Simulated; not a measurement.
# Sr2Fe6P5, PBE: a self-consistent calculation at fixed positions

Program: an electronic-structure code (development build), plane waves with its own PAW datasets. The cell is a known structure type with other elements put in, at an estimated volume. It was generated, and needn't be a real material.

## Input

Lengths are in Å, energies in eV and positions fractional. Keys for the starting density, mixing and convergence are left out.

```yaml
crystal:
  lattice:
    - [0.0, 4.02068159, 0.0]
    - [4.02068159, 0.0, 0.0]
    - [2.01034079, 2.01034079, -12.03889368]
  atoms:
    - { symbol: Sr, position: [0.35112, 0.35112, 0.29776], spin: 0.0 }
    - { symbol: Sr, position: [0.64888, 0.64888, 0.70224], spin: 0.0 }
    - { symbol: Fe, position: [0.05213, 0.55213, 0.89574], spin: 4.0 }
    - { symbol: Fe, position: [0.55213, 0.05213, 0.89574], spin: 4.0 }
    - { symbol: Fe, position: [0.94787, 0.44787, 0.10426], spin: 4.0 }
    - { symbol: Fe, position: [0.44787, 0.94787, 0.10426], spin: 4.0 }
    - { symbol: Fe, position: [0.75, 0.25, 0.5], spin: 4.0 }
    - { symbol: Fe, position: [0.25, 0.75, 0.5], spin: 4.0 }
    - { symbol: P, position: [0.5, 0.5, 0.0], spin: 0.0 }
    - { symbol: P, position: [0.10411, 0.10411, 0.79178], spin: 0.0 }
    - { symbol: P, position: [0.89589, 0.89589, 0.20822], spin: 0.0 }
    - { symbol: P, position: [0.19803, 0.19803, 0.60394], spin: 0.0 }
    - { symbol: P, position: [0.80197, 0.80197, 0.39606], spin: 0.0 }
kpoints:
  mp_grid: { grid: [5, 5, 2], shift: [0.0, 0.0, 0.5] }
magnetization:
  spin_polarized: true
scf:
  occupations: { method: fermi_dirac, width: 0.0139 }
hamiltonian:
  pseudopotentials: { kind: paw }
  xc: pbe
basis:
  ecutwfc: 420
```

## Result

- Free energy: -37756.1761 eV per cell, -2904.3212 eV per atom (its zero depends on the PAW datasets)
- Energy extrapolated to zero smearing: -37756.1729 eV per cell
- Valence electrons: 141
- k-points at the start of the run: 25 (the crystal's symmetry wasn't imposed)
- Spin: collinear
- Total spin moment of the cell: about 0.0 μB

Electrons near each atom are the smooth valence density's integral over a sphere (radii in Å: Sr 1.40, Fe 1.40, P 1.39). The spheres may overlap, only waves up to 11 Å⁻¹ are summed, and the values aren't ionic charges. The spin moments are the program's own, from other spheres that don't overlap.

| Atom | Electrons | Spin moment, μB |
|---|---|---|
| Sr 1 | 8.26 | 0.00 |
| Sr 2 | 8.26 | 0.00 |
| Fe 3 | 15.89 | -1.60 |
| Fe 4 | 15.90 | 1.61 |
| Fe 5 | 15.89 | 1.61 |
| Fe 6 | 15.90 | -1.60 |
| Fe 7 | 15.87 | 1.40 |
| Fe 8 | 15.87 | -1.41 |
| P 9 | 5.13 | 0.00 |
| P 10 | 4.98 | 0.00 |
| P 11 | 4.98 | 0.00 |
| P 12 | 4.95 | 0.00 |
| P 13 | 4.95 | 0.00 |

Long-wave Fourier components of the smooth valence density, as its integral over the cell times exp(-iG·r), in electrons:

| h k l | d, Å | Re | Im |
|---|---|---|---|
| 0 0 1 | 12.039 | 12.4 | 0.00 |
| 0 0 2 | 6.019 | 30.3 | 0.00 |
| 0 0 3 | 4.013 | -35.8 | 0.00 |
| 0 1 0 | 3.966 | -3.93 | 0.00 |
| 1 0 0 | 3.966 | -3.93 | 0.00 |
| 0 1 1 | 3.966 | -3.93 | 0.00 |
| 1 0 1 | 3.966 | -3.93 | 0.00 |
| 0 1 -1 | 3.595 | 2.35 | 0.00 |
| 1 0 -1 | 3.595 | 2.35 | 0.00 |
| 0 1 2 | 3.595 | 2.35 | 0.00 |
| 1 0 2 | 3.595 | 2.35 | 0.00 |
| 0 1 -2 | 3.086 | -1.51 | 0.00 |
| 1 0 -2 | 3.086 | -1.51 | 0.00 |
| 0 1 3 | 3.086 | -1.51 | 0.00 |

This state isn't known to be the ground state.
